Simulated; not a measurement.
# Sr2Cd2Si2Se8, a composed functional: a self-consistent calculation at fixed positions

Program: an electronic-structure code (development build), plane waves with its own PAW datasets. The cell is a known structure type with other elements put in, then strained and with its atoms displaced. It was generated, and needn't be a real material.

## Input

Lengths are in Å, energies in eV and positions fractional. Keys for the starting density, mixing and convergence are left out.

```yaml
crystal:
  lattice:
    - [-11.183321, -0.075164, 0.072882]
    - [-0.059694, -5.428506, 3.397156]
    - [0.014542, 5.359562, 3.287244]
  atoms:
    - { symbol: Sr, position: [0.991729, 0.999644, 0.000686] }
    - { symbol: Sr, position: [0.510226, 0.01351, 0.037272] }
    - { symbol: Cd, position: [0.257633, 0.610839, 0.276254] }
    - { symbol: Cd, position: [0.764351, 0.259703, 0.6244] }
    - { symbol: Si, position: [0.244285, 0.226742, 0.651022] }
    - { symbol: Si, position: [0.741707, 0.682144, 0.277367] }
    - { symbol: Se, position: [0.58944, 0.902992, 0.460454] }
    - { symbol: Se, position: [0.420046, 0.418562, 0.881599] }
    - { symbol: Se, position: [0.93221, 0.93452, 0.457669] }
    - { symbol: Se, position: [0.084259, 0.47751, 0.905047] }
    - { symbol: Se, position: [0.24806, 0.881641, 0.698636] }
    - { symbol: Se, position: [0.734917, 0.729831, 0.923143] }
    - { symbol: Se, position: [0.235003, 0.219735, 0.36886] }
    - { symbol: Se, position: [0.748038, 0.33323, 0.19358] }
kpoints:
  mp_grid: { grid: [2, 3, 3], shift: [0.0, 0.0, 0.0] }
magnetization:
  spin_polarized: false
scf:
  occupations: { method: methfessel_paxton, width: 0.1375 }
  lower_state_search: "off"
hamiltonian:
  pseudopotentials: { kind: paw }
  xc: { exchange: r2scan, correlation: pbe }
basis:
  ecutwfc: 500
```

## Result

- Free energy: -68756.2708 eV per cell, -4911.1622 eV per atom (its zero depends on the PAW datasets)
- Energy extrapolated to zero smearing: -68756.2708 eV per cell
- Valence electrons: 196
- k-points at the start of the run: 10
- Spin: not polarised

Electrons near each atom are the smooth valence density's integral over a sphere (radii in Å: Sr 1.40, Cd 1.40, Si 1.40, Se 1.40). The spheres may overlap, only waves up to 11 Å⁻¹ are summed, and the values aren't ionic charges.

| Atom | Electrons |
|---|---|
| Sr 1 | 7.91 |
| Sr 2 | 7.94 |
| Cd 3 | 18.62 |
| Cd 4 | 18.55 |
| Si 5 | 4.74 |
| Si 6 | 3.83 |
| Se 7 | 15.22 |
| Se 8 | 15.04 |
| Se 9 | 15.03 |
| Se 10 | 15.05 |
| Se 11 | 15.19 |
| Se 12 | 15.14 |
| Se 13 | 15.67 |
| Se 14 | 15.32 |

Long-wave Fourier components of the smooth valence density, as its integral over the cell times exp(-iG·r), in electrons:

| h k l | d, Å | Re | Im |
|---|---|---|---|
| 1 0 0 | 11.182 | 1.57 | 0.34 |
| 0 1 0 | 5.733 | 2.21 | -4.67 |
| 0 0 1 | 5.630 | -4.32 | -0.24 |
| 2 0 0 | 5.591 | -51.1 | -4.41 |
| 0 1 -1 | 5.393 | -35.6 | 2.28 |
| 1 1 0 | 5.140 | 8.60 | 12.8 |
| 1 -1 0 | 5.064 | -4.68 | 15.5 |
| 1 0 1 | 5.037 | -5.67 | 0.43 |
| 1 0 -1 | 5.020 | 0.03 | -0.51 |
| 1 1 -1 | 4.883 | -21.2 | 4.00 |
| 1 -1 1 | 4.832 | 19.9 | -6.98 |
| 2 1 0 | 4.040 | 30.0 | 9.07 |
| 2 0 1 | 3.975 | 17.7 | 9.12 |
| 2 -1 0 | 3.967 | 13.1 | -10.2 |

This state isn't known to be the ground state.
